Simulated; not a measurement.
# F12Tl2Cs6, r2SCAN: a self-consistent calculation at fixed positions

Program: an electronic-structure code (development build), plane waves with its own PAW datasets. The cell is disordered. It was generated, and needn't be a real material.

## Input

Lengths are in Å, energies in eV and positions fractional. Keys for the starting density, mixing and convergence are left out.

```yaml
crystal:
  lattice:
    - [8.949832, -0.099356, 0.683384]
    - [0.684718, 7.233496, 0.8683]
    - [1.405572, -2.199034, 7.114613]
  atoms:
    - { symbol: F, position: [0.696995, 0.491887, 0.302723] }
    - { symbol: F, position: [0.763678, 0.582346, 0.817015] }
    - { symbol: F, position: [0.049267, 0.288989, 0.59537] }
    - { symbol: F, position: [0.287657, 0.381212, 0.630464] }
    - { symbol: F, position: [0.083331, 0.516267, 0.639623] }
    - { symbol: F, position: [0.604209, 0.714495, 0.321519] }
    - { symbol: F, position: [0.27277, 0.341821, 0.867816] }
    - { symbol: F, position: [0.348448, 0.800849, 0.351298] }
    - { symbol: Tl, position: [0.863723, 0.576035, 0.509622] }
    - { symbol: Tl, position: [0.27684, 0.03728, 0.946493] }
    - { symbol: F, position: [0.390983, 0.703172, 0.656425] }
    - { symbol: F, position: [0.228694, 0.575152, 0.468112] }
    - { symbol: F, position: [0.650156, 0.756945, 0.683383] }
    - { symbol: F, position: [0.311781, 0.600754, 0.841245] }
    - { symbol: Cs, position: [0.473635, 0.467058, 0.082997] }
    - { symbol: Cs, position: [0.043753, 0.921006, 0.672656] }
    - { symbol: Cs, position: [0.543923, 0.09921, 0.588566] }
    - { symbol: Cs, position: [0.998458, 0.60106, 0.054018] }
    - { symbol: Cs, position: [0.630216, 0.94386, 0.042539] }
    - { symbol: Cs, position: [0.94744, 0.143685, 0.266658] }
kpoints:
  mp_grid: { grid: [2, 3, 3], shift: [0.5, 0.0, 0.5] }
magnetization:
  spin_polarized: false
scf:
  occupations: { method: fermi_dirac }
  lower_state_search: "off"
hamiltonian:
  pseudopotentials: { kind: paw }
  xc: r2scan
basis:
  ecutwfc: 500
```

## Result

- Free energy: -66738.0067 eV per cell, -3336.9003 eV per atom (its zero depends on the PAW datasets)
- Energy extrapolated to zero smearing: -66737.7712 eV per cell
- Valence electrons: 164
- k-points at the start of the run: 9
- Spin: not polarised

Electrons near each atom are the smooth valence density's integral over a sphere (radii in Å: F 0.96, Tl 1.40, Cs 1.40). The spheres may overlap, only waves up to 11 Å⁻¹ are summed, and the values aren't ionic charges.

| Atom | Electrons |
|---|---|
| F 1 | 6.65 |
| F 2 | 6.71 |
| F 3 | 6.65 |
| F 4 | 6.59 |
| F 5 | 6.61 |
| F 6 | 6.62 |
| F 7 | 6.66 |
| F 8 | 6.61 |
| Tl 9 | 11.31 |
| Tl 10 | 11.20 |
| F 11 | 6.51 |
| F 12 | 6.53 |
| F 13 | 6.72 |
| F 14 | 6.58 |
| Cs 15 | 6.69 |
| Cs 16 | 6.69 |
| Cs 17 | 6.69 |
| Cs 18 | 6.69 |
| Cs 19 | 6.69 |
| Cs 20 | 6.69 |

Long-wave Fourier components of the smooth valence density, as its integral over the cell times exp(-iG·r), in electrons:

| h k l | d, Å | Re | Im |
|---|---|---|---|
| 1 0 0 | 8.585 | -4.69 | -14.9 |
| 0 0 1 | 7.186 | -17.3 | 23.1 |
| 0 1 0 | 7.155 | -31.6 | 22.1 |
| 1 0 1 | 6.469 | 9.86 | -1.52 |
| 1 1 0 | 5.915 | -21.1 | -14.5 |
| 0 1 -1 | 5.631 | 16.2 | -1.96 |
| 1 -1 0 | 5.156 | 4.48 | 12.2 |
| 1 -1 1 | 4.963 | 7.04 | -7.16 |
| 1 0 -1 | 4.881 | -30.4 | -9.94 |
| 0 1 1 | 4.650 | 16.9 | -15.4 |
| 1 1 1 | 4.649 | -10.2 | -13.2 |
| 1 1 -1 | 4.489 | 15.6 | 21.7 |
| 2 0 0 | 4.292 | -14.3 | 2.26 |
| 2 0 1 | 4.242 | -9.23 | -8.87 |

This state isn't known to be the ground state.
